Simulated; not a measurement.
# O4Ni2, PBEsol: a self-consistent calculation at fixed positions

Program: an electronic-structure code (development build), plane waves with its own PAW datasets. The cell is a known structure type with other elements put in, at an estimated volume. It was generated, and needn't be a real material.

## Input

Lengths are in Å, energies in eV and positions fractional. Keys for the starting density, mixing and convergence are left out.

```yaml
crystal:
  lattice:
    - [4.62527, 0.0, 0.0]
    - [0.0, 4.62527, 0.0]
    - [0.0, 0.0, 2.684723]
  atoms:
    - { symbol: O, position: [0.3018, 0.3018, 0.0] }
    - { symbol: O, position: [0.1982, 0.8018, 0.5] }
    - { symbol: O, position: [0.6982, 0.6982, 0.0] }
    - { symbol: O, position: [0.8018, 0.1982, 0.5] }
    - { symbol: Ni, position: [0.0, 0.0, 0.0] }
    - { symbol: Ni, position: [0.5, 0.5, 0.5] }
kpoints:
  mp_grid: { grid: [4, 4, 7], shift: [0.0, 0.0, 0.0] }
magnetization:
  spin_polarized: false
scf:
  occupations: { method: fermi_dirac, width: 0.0188 }
  lower_state_search: "off"
hamiltonian:
  pseudopotentials: { kind: paw }
  xc: pbesol
basis:
  ecutwfc: 420
```

## Result

- Free energy: -13846.2016 eV per cell, -2307.7003 eV per atom (its zero depends on the PAW datasets)
- Energy extrapolated to zero smearing: -13846.1964 eV per cell
- Valence electrons: 60
- k-points at the start of the run: 24
- Spin: not polarised

Electrons near each atom are the smooth valence density's integral over a sphere (radii in Å: O 0.95, Ni 1.38). The spheres may overlap, only waves up to 11 Å⁻¹ are summed, and the values aren't ionic charges.

| Atom | Electrons |
|---|---|
| O 1 | 5.55 |
| O 2 | 5.55 |
| O 3 | 5.55 |
| O 4 | 5.55 |
| Ni 5 | 18.79 |
| Ni 6 | 18.79 |

Long-wave Fourier components of the smooth valence density, as the integral over the cell of the density times exp(-iG·r), in electrons:

| h k l | d, Å | Re | Im |
|---|---|---|---|
| 1 1 0 | 3.271 | 29.5 | 0.00 |
| 1 -1 0 | 3.271 | 29.5 | 0.00 |
| 0 1 1 | 2.322 | 18.7 | 0.00 |
| 0 1 -1 | 2.322 | 18.7 | 0.00 |
| 1 0 1 | 2.322 | 18.7 | 0.00 |
| 1 0 -1 | 2.322 | 18.7 | 0.00 |
| 0 2 0 | 2.313 | 12.1 | 0.00 |
| 2 0 0 | 2.313 | 12.1 | 0.00 |
| 1 1 1 | 2.075 | -11.1 | 0.00 |
| 1 1 -1 | 2.075 | -11.1 | 0.00 |
| 1 -1 1 | 2.075 | 11.1 | 0.00 |
| 1 -1 -1 | 2.075 | 11.1 | 0.00 |
| 1 2 0 | 2.068 | 7.13 | 0.00 |
| 1 -2 0 | 2.068 | -7.13 | 0.00 |

This state isn't known to be the ground state. Spin polarisation was switched off, and a magnetic state may lie much lower.
